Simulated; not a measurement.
# YbLi4O6K2, r2SCAN: a self-consistent calculation at fixed positions

Program: an electronic-structure code (development build), plane waves with its own PAW datasets. The cell is disordered. It was generated, and needn't be a real material.

## Input

Lengths are in Å, energies in eV and positions fractional. Keys for the starting density, mixing and convergence are left out.

```yaml
crystal:
  lattice:
    - [5.785048, -0.164498, 0.718004]
    - [-0.975142, 6.227429, -0.390086]
    - [-0.861312, -0.080178, 5.515809]
  atoms:
    - { symbol: Yb, position: [0.767073, 0.32957, 0.9191] }
    - { symbol: Li, position: [0.816183, 0.114857, 0.35474] }
    - { symbol: Li, position: [0.39825, 0.007796, 0.455571] }
    - { symbol: Li, position: [0.222147, 0.331358, 0.381229] }
    - { symbol: O, position: [0.074661, 0.087749, 0.098076] }
    - { symbol: O, position: [0.361535, 0.227925, 0.059682] }
    - { symbol: O, position: [0.659971, 0.921445, 0.682162] }
    - { symbol: O, position: [0.412595, 0.046776, 0.834304] }
    - { symbol: O, position: [0.867277, 0.717992, 0.831299] }
    - { symbol: O, position: [0.578016, 0.428869, 0.487476] }
    - { symbol: K, position: [0.445755, 0.700577, 0.047904] }
    - { symbol: K, position: [0.953981, 0.686605, 0.379322] }
    - { symbol: Li, position: [0.074482, 0.07594, 0.713256] }
kpoints:
  mp_grid: { grid: [3, 3, 3], shift: [0.0, 0.0, 0.5] }
magnetization:
  spin_polarized: false
scf:
  occupations: { method: gaussian, width: 0.0125 }
  lower_state_search: standard
hamiltonian:
  pseudopotentials: { kind: paw }
  xc: r2scan
basis:
  ecutwfc: 500
```

## Result

- Free energy: -21114.7908 eV per cell, -1624.2147 eV per atom (its zero depends on the PAW datasets)
- Energy extrapolated to zero smearing: -21114.7906 eV per cell
- Valence electrons: 90
- k-points at the start of the run: 14
- Spin: not polarised

Electrons near each atom are the smooth valence density's integral over a sphere (radii in Å: Yb 1.40, Li 1.40, O 0.95, K 1.40). The spheres may overlap, only waves up to 11 Å⁻¹ are summed, and the values aren't ionic charges.

| Atom | Electrons |
|---|---|
| Yb 1 | 21.92 |
| Li 2 | 2.71 |
| Li 3 | 2.70 |
| Li 4 | 2.87 |
| O 5 | 5.46 |
| O 6 | 5.46 |
| O 7 | 5.42 |
| O 8 | 5.48 |
| O 9 | 5.43 |
| O 10 | 5.46 |
| K 11 | 7.87 |
| K 12 | 7.90 |
| Li 13 | 2.81 |

Long-wave Fourier components of the smooth valence density, as its integral over the cell times exp(-iG·r), in electrons:

| h k l | d, Å | Re | Im |
|---|---|---|---|
| 0 1 0 | 6.191 | -0.50 | -14.1 |
| 1 0 0 | 5.722 | -3.70 | 20.0 |
| 0 0 1 | 5.571 | 21.1 | 10.6 |
| 1 -1 0 | 4.669 | -6.05 | -16.6 |
| 0 1 -1 | 4.267 | -4.84 | -18.1 |
| 1 0 -1 | 4.077 | 13.9 | 9.84 |
| 0 1 1 | 4.026 | 1.71 | -10.5 |
| 1 0 1 | 3.911 | -16.7 | 1.17 |
| 1 1 0 | 3.852 | 4.48 | -9.93 |
| 1 -1 1 | 3.596 | -6.23 | -12.9 |
| 1 -1 -1 | 3.561 | -13.9 | 8.77 |
| 1 1 -1 | 3.268 | 6.65 | -14.4 |
| 0 2 0 | 3.096 | -12.1 | 3.23 |
| 1 1 1 | 3.078 | 14.2 | -17.7 |

This state isn't known to be the ground state.
